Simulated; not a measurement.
# Ti2F10Ca2, BLYP: a self-consistent calculation at fixed positions

Program: an electronic-structure code (development build), plane waves with its own PAW datasets. The cell is a slab in vacuum. It was generated, and needn't be a real material.

## Input

Lengths are in Å, energies in eV and positions fractional. Keys for the starting density, mixing and convergence are left out.

```yaml
crystal:
  lattice:
    - [7.802457, 0.0, 0.0]
    - [-1.946393, 5.264674, 0.0]
    - [0.0, 0.0, 16.782705]
  atoms:
    - { symbol: Ti, position: [0.981117, 0.049745, 0.011463] }
    - { symbol: Ti, position: [0.496999, 0.015535, 0.030174] }
    - { symbol: F, position: [0.71346, 0.921159, 0.035269] }
    - { symbol: F, position: [0.076234, 0.235347, 0.292666] }
    - { symbol: F, position: [0.415763, 0.817277, 0.10879] }
    - { symbol: F, position: [0.949945, 0.726997, 0.108872] }
    - { symbol: F, position: [0.370265, 0.423688, 0.219527] }
    - { symbol: F, position: [0.790455, 0.442691, 0.245172] }
    - { symbol: F, position: [0.252241, 0.931467, 0.26326] }
    - { symbol: F, position: [0.056081, 0.283061, 0.090415] }
    - { symbol: F, position: [0.600724, 0.346021, 0.059381] }
    - { symbol: F, position: [0.726786, 0.958483, 0.252434] }
    - { symbol: Ca, position: [0.665665, 0.670925, 0.161837] }
    - { symbol: Ca, position: [0.141278, 0.636194, 0.175506] }
kpoints:
  mp_grid: { grid: [3, 4, 1], shift: [0.5, 0.0, 0.0] }
magnetization:
  spin_polarized: false
scf:
  occupations: { method: fermi_dirac }
  lower_state_search: "off"
hamiltonian:
  pseudopotentials: { kind: paw }
  xc: blyp
basis:
  ecutwfc: 420
```

## Result

- Free energy: -16768.9888 eV per cell, -1197.7849 eV per atom (its zero depends on the PAW datasets)
- Energy extrapolated to zero smearing: -16768.5804 eV per cell
- Valence electrons: 114
- k-points at the start of the run: 7
- Spin: not polarised

Electrons near each atom are the smooth valence density's integral over a sphere (radii in Å: Ti 1.40, F 0.96, Ca 1.40). The spheres may overlap, only waves up to 11 Å⁻¹ are summed, and the values aren't ionic charges.

| Atom | Electrons |
|---|---|
| Ti 1 | 10.99 |
| Ti 2 | 11.93 |
| F 3 | 6.76 |
| F 4 | 6.35 |
| F 5 | 6.79 |
| F 6 | 6.71 |
| F 7 | 6.56 |
| F 8 | 6.53 |
| F 9 | 6.52 |
| F 10 | 6.70 |
| F 11 | 6.71 |
| F 12 | 6.53 |
| Ca 13 | 8.53 |
| Ca 14 | 8.57 |

Long-wave Fourier components of the smooth valence density, as its integral over the cell times exp(-iG·r), in electrons:

| h k l | d, Å | Re | Im |
|---|---|---|---|
| 0 0 1 | 16.783 | 60.9 | -71.4 |
| 0 0 2 | 8.391 | -4.68 | -45.7 |
| 1 0 0 | 7.318 | 2.95 | 7.07 |
| 1 0 1 | 6.708 | -2.80 | 6.23 |
| 1 0 -1 | 6.708 | -2.83 | 12.6 |
| 0 0 3 | 5.594 | 5.83 | -5.23 |
| 1 0 2 | 5.515 | 0.09 | 13.7 |
| 1 0 -2 | 5.515 | -8.94 | 5.27 |
| 0 1 0 | 5.265 | 13.4 | 5.05 |
| 1 -1 0 | 5.216 | 1.35 | 9.52 |
| 0 1 1 | 5.023 | 20.8 | 9.20 |
| 0 1 -1 | 5.023 | 7.99 | 1.47 |
| 1 -1 1 | 4.981 | 3.16 | 5.10 |
| 1 -1 -1 | 4.981 | -4.51 | 5.89 |

This state isn't known to be the ground state.
